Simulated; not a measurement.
# Si4Rh4, PBE: a self-consistent calculation at fixed positions

Program: an electronic-structure code (development build), plane waves with its own PAW datasets. The cell is a known structure type with other elements put in, at an estimated volume. It was generated, and needn't be a real material.

## Input

Lengths are in Å, energies in eV and positions fractional. Keys for the starting density, mixing and convergence are left out.

```yaml
crystal:
  lattice:
    - [3.841995, 0.0, 0.0]
    - [0.0, 3.350781, 0.0]
    - [0.0, 0.0, 9.46464]
  atoms:
    - { symbol: Si, position: [0.106, 0.25, 0.879] }
    - { symbol: Si, position: [0.394, 0.25, 0.379] }
    - { symbol: Si, position: [0.606, 0.75, 0.621] }
    - { symbol: Si, position: [0.894, 0.75, 0.121] }
    - { symbol: Rh, position: [0.503, 0.25, 0.148] }
    - { symbol: Rh, position: [0.997, 0.25, 0.648] }
    - { symbol: Rh, position: [0.003, 0.75, 0.352] }
    - { symbol: Rh, position: [0.497, 0.75, 0.852] }
kpoints:
  mp_grid: { grid: [5, 5, 2], shift: [0.5, 0.5, 0.0] }
magnetization:
  spin_polarized: false
scf:
  occupations: { method: fermi_dirac }
  lower_state_search: "off"
hamiltonian:
  pseudopotentials: { kind: paw }
  xc: pbe
basis:
  ecutwfc: 420
```

## Result

- Free energy: -28156.1255 eV per cell, -3519.5157 eV per atom (its zero depends on the PAW datasets)
- Energy extrapolated to zero smearing: -28156.0396 eV per cell
- Valence electrons: 84
- k-points at the start of the run: 18
- Spin: not polarised

Electrons near each atom are the smooth valence density's integral over a sphere (radii in Å: Si 1.40, Rh 1.40). The spheres may overlap, only waves up to 11 Å⁻¹ are summed, and the values aren't ionic charges.

| Atom | Electrons |
|---|---|
| Si 1 | 3.85 |
| Si 2 | 3.85 |
| Si 3 | 3.85 |
| Si 4 | 3.85 |
| Rh 5 | 16.56 |
| Rh 6 | 16.56 |
| Rh 7 | 16.56 |
| Rh 8 | 16.56 |

Long-wave Fourier components of the smooth valence density, as its integral over the cell times exp(-iG·r), in electrons:

| h k l | d, Å | Re | Im |
|---|---|---|---|
| 0 0 2 | 4.732 | -15.6 | 0.00 |
| 1 0 1 | 3.560 | -25.5 | 0.00 |
| 1 0 -1 | 3.560 | -25.5 | 0.00 |
| 1 0 2 | 2.983 | 3.71 | 0.00 |
| 1 0 -2 | 2.983 | -3.71 | 0.00 |
| 0 1 2 | 2.735 | -34.8 | 0.00 |
| 0 1 -2 | 2.735 | 34.8 | 0.00 |
| 1 1 0 | 2.525 | -0.54 | 0.00 |
| 1 -1 0 | 2.525 | 0.54 | 0.00 |
| 1 1 1 | 2.440 | 28.9 | 0.00 |
| 1 1 -1 | 2.440 | -28.9 | 0.00 |
| 1 -1 1 | 2.440 | -28.9 | 0.00 |
| 1 -1 -1 | 2.440 | 28.9 | 0.00 |
| 1 0 3 | 2.438 | 31.8 | 0.00 |

This state isn't known to be the ground state.
